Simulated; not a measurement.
# ZnO, a composed functional: a self-consistent calculation at fixed positions

Program: an electronic-structure code (development build), plane waves with its own PAW datasets. The cell is a known structure type with other elements put in, then strained and with its atoms displaced. It was generated, and needn't be a real material.

## Input

Lengths are in Å, energies in eV and positions fractional. Keys for the starting density, mixing and convergence are left out.

```yaml
crystal:
  lattice:
    - [-0.006474, 2.186221, 2.179619]
    - [2.154413, 0.028055, 2.14509]
    - [2.170793, 2.168072, 0.011676]
  atoms:
    - { symbol: Zn, position: [0.032094, 0.966091, 0.998313] }
    - { symbol: O, position: [0.539966, 0.486323, 0.479711] }
kpoints:
  mp_grid: { grid: [4, 4, 4], shift: [0, 0, 0] }
magnetization:
  spin_polarized: false
scf:
  occupations: { method: fermi_dirac, width: 0.0262 }
hamiltonian:
  pseudopotentials: { kind: paw }
  xc: { exchange: pbe, correlation: pbe, exx: { coeff: 0.205 } }
basis:
  ecutwfc: 420
```

## Result

The hybrid ran on the mesh above. Its free energy and density were then corrected to a 7×7×7 mesh, by adding the change that a PBE run showed between the two meshes.

- Free energy: -3886.5636 eV per cell, -1943.2818 eV per atom (its zero depends on the PAW datasets)
- Valence electrons: 18
- k-points at the start of the run: 36
- Spin: not polarised

Electrons near each atom are the smooth valence density's integral over a sphere (radii in Å: Zn 1.40, O 0.95). The spheres may overlap, only waves up to 11 Å⁻¹ are summed, and the values aren't ionic charges.

| Atom | Electrons |
|---|---|
| Zn 1 | 11.40 |
| O 2 | 5.74 |

Long-wave Fourier components of the smooth valence density, as its integral over the cell times exp(-iG·r), in electrons:

| h k l | d, Å | Re | Im |
|---|---|---|---|
| 1 0 0 | 2.519 | 3.65 | -0.55 |
| 1 1 1 | 2.509 | 3.68 | 0.32 |
| 0 0 1 | 2.491 | 3.71 | -0.42 |
| 0 1 0 | 2.466 | 3.51 | 1.26 |
| 0 1 1 | 2.166 | 10.0 | 2.24 |
| 1 0 1 | 2.163 | 10.1 | -1.72 |
| 1 1 0 | 2.156 | 10.2 | -0.47 |
| 2 1 1 | 1.544 | 6.84 | -1.45 |
| 1 0 -1 | 1.536 | 6.71 | -1.76 |
| 1 1 2 | 1.534 | 6.93 | 0.33 |
| 1 -1 0 | 1.527 | 6.36 | -2.65 |
| 1 2 1 | 1.520 | 6.71 | 1.26 |
| 0 1 -1 | 1.511 | 6.69 | 0.93 |
| 2 1 2 | 1.312 | 2.95 | -0.51 |

This state isn't known to be the ground state.
